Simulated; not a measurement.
# SiNa2I6, BLYP: a self-consistent calculation at fixed positions

Program: an electronic-structure code (development build), plane waves with its own PAW datasets. The cell is a known structure type with other elements put in, at an estimated volume. It was generated, and needn't be a real material.

## Input

Lengths are in Å, energies in eV and positions fractional. Keys for the starting density, mixing and convergence are left out.

```yaml
crystal:
  lattice:
    - [0.0, 5.578707, 5.578707]
    - [5.578707, 0.0, 5.578707]
    - [5.578707, 5.578707, 0.0]
  atoms:
    - { symbol: Si, position: [0.0, 0.0, 0.0] }
    - { symbol: Na, position: [0.25, 0.25, 0.25] }
    - { symbol: Na, position: [0.75, 0.75, 0.75] }
    - { symbol: I, position: [0.755, 0.245, 0.245] }
    - { symbol: I, position: [0.245, 0.755, 0.245] }
    - { symbol: I, position: [0.245, 0.755, 0.755] }
    - { symbol: I, position: [0.755, 0.245, 0.755] }
    - { symbol: I, position: [0.245, 0.245, 0.755] }
    - { symbol: I, position: [0.755, 0.755, 0.245] }
kpoints:
  mp_grid: { grid: [3, 3, 3], shift: [0.0, 0.0, 0.0] }
magnetization:
  spin_polarized: false
scf:
  occupations: { method: fermi_dirac }
  lower_state_search: "off"
hamiltonian:
  pseudopotentials: { kind: paw }
  xc: blyp
total_charge: -1
basis:
  ecutwfc: 420
```

## Result

- Free energy: -48802.0167 eV per cell, -5422.4463 eV per atom (its zero depends on the PAW datasets)
- Energy extrapolated to zero smearing: -48801.9832 eV per cell
- Valence electrons: 125
- k-points at the start of the run: 4
- Spin: not polarised

Electrons near each atom are the smooth valence density's integral over a sphere (radii in Å: Si 1.40, Na 1.40, I 1.40). The spheres may overlap, only waves up to 11 Å⁻¹ are summed, and the values aren't ionic charges.

| Atom | Electrons |
|---|---|
| Si 1 | 3.15 |
| Na 2 | 8.06 |
| Na 3 | 8.06 |
| I 4 | 15.17 |
| I 5 | 15.17 |
| I 6 | 15.17 |
| I 7 | 15.17 |
| I 8 | 15.17 |
| I 9 | 15.17 |

Long-wave Fourier components of the smooth valence density, as its integral over the cell times exp(-iG·r), in electrons:

| h k l | d, Å | Re | Im |
|---|---|---|---|
| 0 0 1 | 6.442 | 5.76 | 0.00 |
| 0 1 0 | 6.442 | 5.76 | 0.00 |
| 1 0 0 | 6.442 | 5.76 | 0.00 |
| 1 1 1 | 6.442 | 5.76 | 0.00 |
| 0 1 1 | 5.579 | 15.9 | 0.00 |
| 1 0 1 | 5.579 | 15.9 | 0.00 |
| 1 1 0 | 5.579 | 15.9 | 0.00 |
| 0 1 -1 | 3.945 | -8.65 | 0.00 |
| 1 0 -1 | 3.945 | -8.65 | 0.00 |
| 1 1 2 | 3.945 | -8.65 | 0.00 |
| 1 2 1 | 3.945 | -8.65 | 0.00 |
| 1 -1 0 | 3.945 | -8.65 | 0.00 |
| 2 1 1 | 3.945 | -8.65 | 0.00 |
| 1 1 -1 | 3.364 | 0.66 | 0.00 |

This state isn't known to be the ground state.
